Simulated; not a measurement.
# B4Ir4Eu2, r2SCAN: a self-consistent calculation at fixed positions

Program: an electronic-structure code (development build), plane waves with its own PAW datasets. The cell is strained, with displaced atoms. It was generated, and needn't be a real material.

## Input

Lengths are in Å, energies in eV and positions fractional. Keys for the starting density, mixing and convergence are left out.

```yaml
crystal:
  lattice:
    - [0.115474, 4.80175, 3.010595]
    - [-0.07307, -4.810008, 3.023423]
    - [5.37509, 0.111811, -2.979386]
  atoms:
    - { symbol: B, position: [0.675367, 0.741948, 0.241333] }
    - { symbol: B, position: [0.086162, 0.431176, 0.257687] }
    - { symbol: B, position: [0.33296, 0.21348, 0.76183] }
    - { symbol: B, position: [0.961472, 0.562863, 0.768097] }
    - { symbol: Ir, position: [0.758644, 0.505923, 0.030781] }
    - { symbol: Ir, position: [0.046903, 0.75878, 0.55618] }
    - { symbol: Ir, position: [0.249377, 0.478196, 0.007427] }
    - { symbol: Ir, position: [0.98151, 0.245824, 0.506687] }
    - { symbol: Eu, position: [0.356738, 0.121676, 0.244595] }
    - { symbol: Eu, position: [0.617574, 0.856226, 0.767899] }
kpoints:
  mp_grid: { grid: [4, 4, 4], shift: [0.0, 0.0, 0.0] }
magnetization:
  spin_polarized: false
scf:
  occupations: { method: fermi_dirac, width: 0.0437 }
  lower_state_search: standard
hamiltonian:
  pseudopotentials: { kind: paw }
  xc: r2scan
basis:
  ecutwfc: 500
```

## Result

- Free energy: -65972.9057 eV per cell, -6597.2906 eV per atom (its zero depends on the PAW datasets)
- Energy extrapolated to zero smearing: -65972.8659 eV per cell
- Valence electrons: 114
- k-points at the start of the run: 36
- Spin: not polarised

Electrons near each atom are the smooth valence density's integral over a sphere (radii in Å: B 1.15, Ir 1.40, Eu 1.40). The spheres may overlap, only waves up to 11 Å⁻¹ are summed, and the values aren't ionic charges.

| Atom | Electrons |
|---|---|
| B 1 | 3.23 |
| B 2 | 3.04 |
| B 3 | 3.04 |
| B 4 | 3.23 |
| Ir 5 | 16.48 |
| Ir 6 | 16.33 |
| Ir 7 | 16.53 |
| Ir 8 | 16.22 |
| Eu 9 | 14.69 |
| Eu 10 | 14.69 |

Long-wave Fourier components of the smooth valence density, as its integral over the cell times exp(-iG·r), in electrons:

| h k l | d, Å | Re | Im |
|---|---|---|---|
| 0 0 1 | 5.393 | 3.07 | 2.04 |
| 1 -1 0 | 4.803 | -0.10 | 0.14 |
| 1 0 0 | 4.672 | 11.5 | -4.37 |
| 0 1 -1 | 4.639 | -5.88 | -2.27 |
| 0 1 0 | 4.606 | -11.9 | -0.16 |
| 1 0 -1 | 4.554 | -12.6 | -0.98 |
| 1 -1 1 | 3.659 | -10.6 | -2.38 |
| 1 -1 -1 | 3.518 | 20.7 | 1.74 |
| 1 1 -1 | 3.017 | -3.41 | -0.51 |
| 1 0 1 | 2.986 | -29.4 | 4.55 |
| 0 1 -2 | 2.954 | -32.3 | -8.85 |
| 0 1 1 | 2.929 | -34.5 | 2.25 |
| 1 0 -2 | 2.894 | 29.0 | 7.56 |
| 2 -1 0 | 2.761 | -4.90 | -1.33 |

This state isn't known to be the ground state.
